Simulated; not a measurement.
# Bi2YIO4, r2SCAN: a self-consistent calculation at fixed positions

Program: an electronic-structure code (development build), plane waves with its own PAW datasets. The cell matches entry 1526549 of the Crystallography Open Database, at 0.997 times its volume per atom.

## Input

Lengths are in Å, energies in eV and positions fractional. Keys for the starting density, mixing and convergence are left out.

```yaml
crystal:
  lattice:
    - [3.89402, 0.0, 0.0]
    - [0.0, 3.89402, 0.0]
    - [0.0, 0.0, 9.542982]
  atoms:
    - { symbol: Bi, position: [0.5, 0.5, 0.7414] }
    - { symbol: Bi, position: [0.5, 0.5, 0.2586] }
    - { symbol: "Y", position: [0.0, 0.0, 0.0] }
    - { symbol: I, position: [0.0, 0.0, 0.5] }
    - { symbol: O, position: [0.5, 0.0, 0.858] }
    - { symbol: O, position: [0.0, 0.5, 0.858] }
    - { symbol: O, position: [0.5, 0.0, 0.142] }
    - { symbol: O, position: [0.0, 0.5, 0.142] }
kpoints:
  mp_grid: { grid: [5, 5, 2], shift: [0.0, 0.0, 0.0] }
magnetization:
  spin_polarized: false
scf:
  occupations: { method: fermi_dirac }
  lower_state_search: "off"
hamiltonian:
  pseudopotentials: { kind: paw }
  xc: r2scan
basis:
  ecutwfc: 500
```

## Result

- Free energy: -38490.5192 eV per cell, -4811.3149 eV per atom (its zero depends on the PAW datasets)
- Energy extrapolated to zero smearing: -38490.5192 eV per cell
- Valence electrons: 82
- k-points at the start of the run: 12
- Spin: not polarised

Electrons near each atom are the smooth valence density's integral over a sphere (radii in Å: Bi 1.40, Y 1.40, I 1.40, O 0.95). The spheres may overlap, only waves up to 11 Å⁻¹ are summed, and the values aren't ionic charges.

| Atom | Electrons |
|---|---|
| Bi 1 | 12.70 |
| Bi 2 | 12.70 |
| Y 3 | 8.89 |
| I 4 | 15.15 |
| O 5 | 5.73 |
| O 6 | 5.73 |
| O 7 | 5.73 |
| O 8 | 5.73 |

Long-wave Fourier components of the smooth valence density, as the integral over the cell of the density times exp(-iG·r), in electrons:

| h k l | d, Å | Re | Im |
|---|---|---|---|
| 0 0 1 | 9.543 | 7.20 | 0.00 |
| 0 0 2 | 4.771 | -5.34 | 0.00 |
| 0 1 0 | 3.894 | -0.51 | 0.00 |
| 1 0 0 | 3.894 | -0.51 | 0.00 |
| 0 1 1 | 3.605 | -4.22 | 0.00 |
| 0 1 -1 | 3.605 | -4.22 | 0.00 |
| 1 0 1 | 3.605 | -4.22 | 0.00 |
| 1 0 -1 | 3.605 | -4.22 | 0.00 |
| 0 0 3 | 3.181 | -19.2 | 0.00 |
| 0 1 2 | 3.017 | 31.2 | 0.00 |
| 0 1 -2 | 3.017 | 31.2 | 0.00 |
| 1 0 2 | 3.017 | 31.2 | 0.00 |
| 1 0 -2 | 3.017 | 31.2 | 0.00 |
| 1 1 0 | 2.753 | 11.2 | 0.00 |

This state isn't known to be the ground state.
